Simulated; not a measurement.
# Ni4Y4In8, PBE: a self-consistent calculation at fixed positions

Program: an electronic-structure code (development build), plane waves with its own PAW datasets. The cell matches entry 1535350 of the Crystallography Open Database, at 1.032 times its volume per atom.

## Input

Lengths are in Å, energies in eV and positions fractional. Keys for the starting density, mixing and convergence are left out.

```yaml
crystal:
  lattice:
    - [2.18014936, 5.26445039, -7.37629325]
    - [2.18014936, -5.26445039, 0.0]
    - [2.18014936, 5.26445039, 7.37629325]
  atoms:
    - { symbol: Ni, position: [0.26878, 0.21244, 0.51878] }
    - { symbol: Ni, position: [0.76878, 0.21244, 0.01878] }
    - { symbol: Ni, position: [0.23122, 0.78756, 0.98122] }
    - { symbol: Ni, position: [0.73122, 0.78756, 0.48122] }
    - { symbol: "Y", position: [0.40929, 0.93142, 0.65929] }
    - { symbol: "Y", position: [0.90929, 0.93142, 0.15929] }
    - { symbol: "Y", position: [0.09071, 0.06858, 0.84071] }
    - { symbol: "Y", position: [0.59071, 0.06858, 0.34071] }
    - { symbol: In, position: [0.15364, 0.64294, 0.20342] }
    - { symbol: In, position: [0.65364, 0.64294, 0.70342] }
    - { symbol: In, position: [0.04658, 0.35706, 0.59636] }
    - { symbol: In, position: [0.54658, 0.35706, 0.09636] }
    - { symbol: In, position: [0.34636, 0.35706, 0.29658] }
    - { symbol: In, position: [0.84636, 0.35706, 0.79658] }
    - { symbol: In, position: [0.45342, 0.64294, 0.90364] }
    - { symbol: In, position: [0.95342, 0.64294, 0.40364] }
kpoints:
  mp_grid: { grid: [3, 5, 3], shift: [0.5, 0.0, 0.5] }
magnetization:
  spin_polarized: false
scf:
  occupations: { method: fermi_dirac }
hamiltonian:
  pseudopotentials: { kind: paw }
  xc: pbe
basis:
  ecutwfc: 420
```

## Result

- Free energy: -83543.7577 eV per cell, -5221.4849 eV per atom (its zero depends on the PAW datasets)
- Energy extrapolated to zero smearing: -83543.6269 eV per cell
- Valence electrons: 220
- k-points at the start of the run: 16
- Spin: not polarised

Electrons near each atom are the smooth valence density's integral over a sphere (radii in Å: Ni 1.38, Y 1.40, In 1.40). The spheres may overlap, only waves up to 11 Å⁻¹ are summed, and the values aren't ionic charges.

| Atom | Electrons |
|---|---|
| Ni 1 | 17.59 |
| Ni 2 | 17.59 |
| Ni 3 | 17.59 |
| Ni 4 | 17.59 |
| Y 5 | 8.81 |
| Y 6 | 8.81 |
| Y 7 | 8.81 |
| Y 8 | 8.81 |
| In 9 | 11.59 |
| In 10 | 11.59 |
| In 11 | 11.59 |
| In 12 | 11.59 |
| In 13 | 11.59 |
| In 14 | 11.59 |
| In 15 | 11.59 |
| In 16 | 11.59 |

Long-wave Fourier components of the smooth valence density, as its integral over the cell times exp(-iG·r), in electrons:

| h k l | d, Å | Re | Im |
|---|---|---|---|
| 1 -1 1 | 5.264 | -55.8 | 0.00 |
| 0 1 -2 | 4.285 | 29.6 | 0.00 |
| 2 -1 0 | 4.285 | -29.6 | 0.00 |
| 0 1 0 | 4.029 | -7.26 | 0.00 |
| 1 0 1 | 4.029 | -7.25 | 0.00 |
| 2 0 -2 | 3.688 | -27.8 | 0.00 |
| 0 0 2 | 3.536 | 30.2 | 0.00 |
| 1 -1 -1 | 3.536 | -30.2 | 0.00 |
| 2 0 0 | 3.536 | -30.2 | 0.00 |
| 1 1 -1 | 3.536 | 30.2 | 0.00 |
| 1 1 -3 | 3.021 | 24.2 | 0.00 |
| 3 -1 -1 | 3.021 | 24.2 | 0.00 |
| 2 -1 2 | 2.734 | 21.4 | 0.00 |
| 1 -2 1 | 2.734 | 21.4 | 0.00 |

This state isn't known to be the ground state.
